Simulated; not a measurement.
# Li2Yb2O6, r2SCAN +U: a self-consistent calculation at fixed positions

Program: an electronic-structure code (development build), plane waves with its own PAW datasets. The cell is a known structure type with other elements put in, at an estimated volume. It was generated, and needn't be a real material.

## Input

Lengths are in Å, energies in eV and positions fractional. Keys for the starting density, mixing and convergence are left out.

```yaml
crystal:
  lattice:
    - [5.57535576, 0.0, 0.0]
    - [-2.78767788, 4.82839996, 0.0]
    - [0.0, -3.21892961, 4.88596375]
  atoms:
    - { symbol: Li, position: [0.2762, 0.5524, 0.8286] }
    - { symbol: Li, position: [0.7762, 0.5524, 0.3286] }
    - { symbol: Yb, position: [0.0093, 0.0186, 0.0279], spin: 1.0 }
    - { symbol: Yb, position: [0.5093, 0.0186, 0.5279], spin: 1.0 }
    - { symbol: O, position: [0.1402, 0.4963, 0.2499] }
    - { symbol: O, position: [0.7536, 0.8938, 0.2499] }
    - { symbol: O, position: [0.3561, 0.1097, 0.2499] }
    - { symbol: O, position: [0.2536, 0.1097, 0.7499] }
    - { symbol: O, position: [0.8561, 0.4963, 0.7499] }
    - { symbol: O, position: [0.6402, 0.8938, 0.7499] }
kpoints:
  mp_grid: { grid: [4, 5, 4], shift: [0.5, 0.0, 0.5] }
magnetization:
  spin_polarized: true
scf:
  occupations: { method: fermi_dirac }
hamiltonian:
  pseudopotentials: { kind: paw }
  xc: r2scan
  hubbard:
    projectors: all-electron-ortho-atomic
    sites: [{ species: Yb, l: f, u: 7.13, j: 0.78 }]
basis:
  ecutwfc: 500
```

## Result

- Free energy: -31434.3414 eV per cell, -3143.4341 eV per atom (its zero depends on the PAW datasets)
- Energy extrapolated to zero smearing: -31434.2599 eV per cell
- Valence electrons: 90
- k-points at the start of the run: 40
- Spin: collinear
- Total spin moment of the cell: about 6.0 μB

Electrons near each atom are the smooth valence density's integral over a sphere (radii in Å: Li 1.40, Yb 1.40, O 0.95). The spheres may overlap, only waves up to 11 Å⁻¹ are summed, and the values aren't ionic charges. The spin moments are the program's own, from other spheres that don't overlap.

| Atom | Electrons | Spin moment, μB |
|---|---|---|
| Li 1 | 2.57 | -0.01 |
| Li 2 | 2.57 | -0.01 |
| Yb 3 | 22.61 | 1.07 |
| Yb 4 | 22.61 | 1.07 |
| O 5 | 5.60 | 0.60 |
| O 6 | 5.60 | 0.60 |
| O 7 | 5.60 | 0.60 |
| O 8 | 5.60 | 0.60 |
| O 9 | 5.60 | 0.60 |
| O 10 | 5.60 | 0.60 |

Long-wave Fourier components of the smooth valence density, as its integral over the cell times exp(-iG·r), in electrons:

| h k l | d, Å | Re | Im |
|---|---|---|---|
| 1 0 -1 | 4.032 | 39.2 | 3.44 |
| 1 -1 1 | 4.032 | 39.2 | -3.44 |
| 0 1 0 | 4.032 | 39.2 | -3.44 |
| 0 1 -2 | 2.919 | 29.2 | 10.0 |
| 1 0 1 | 2.919 | 29.2 | -10.0 |
| 1 -1 -1 | 2.919 | 29.2 | 10.0 |
| 2 -1 0 | 2.788 | 23.1 | -0.01 |
| 1 1 -1 | 2.788 | 23.2 | 0.00 |
| 1 -2 1 | 2.788 | 23.1 | -0.01 |
| 0 0 2 | 2.443 | 1.65 | -6.95 |
| 2 -1 1 | 2.421 | 16.8 | -0.02 |
| 2 -1 -1 | 2.421 | -16.8 | -0.02 |
| 1 1 0 | 2.421 | -16.8 | 0.01 |
| 1 1 -2 | 2.421 | 16.8 | 0.01 |

This state isn't known to be the ground state.
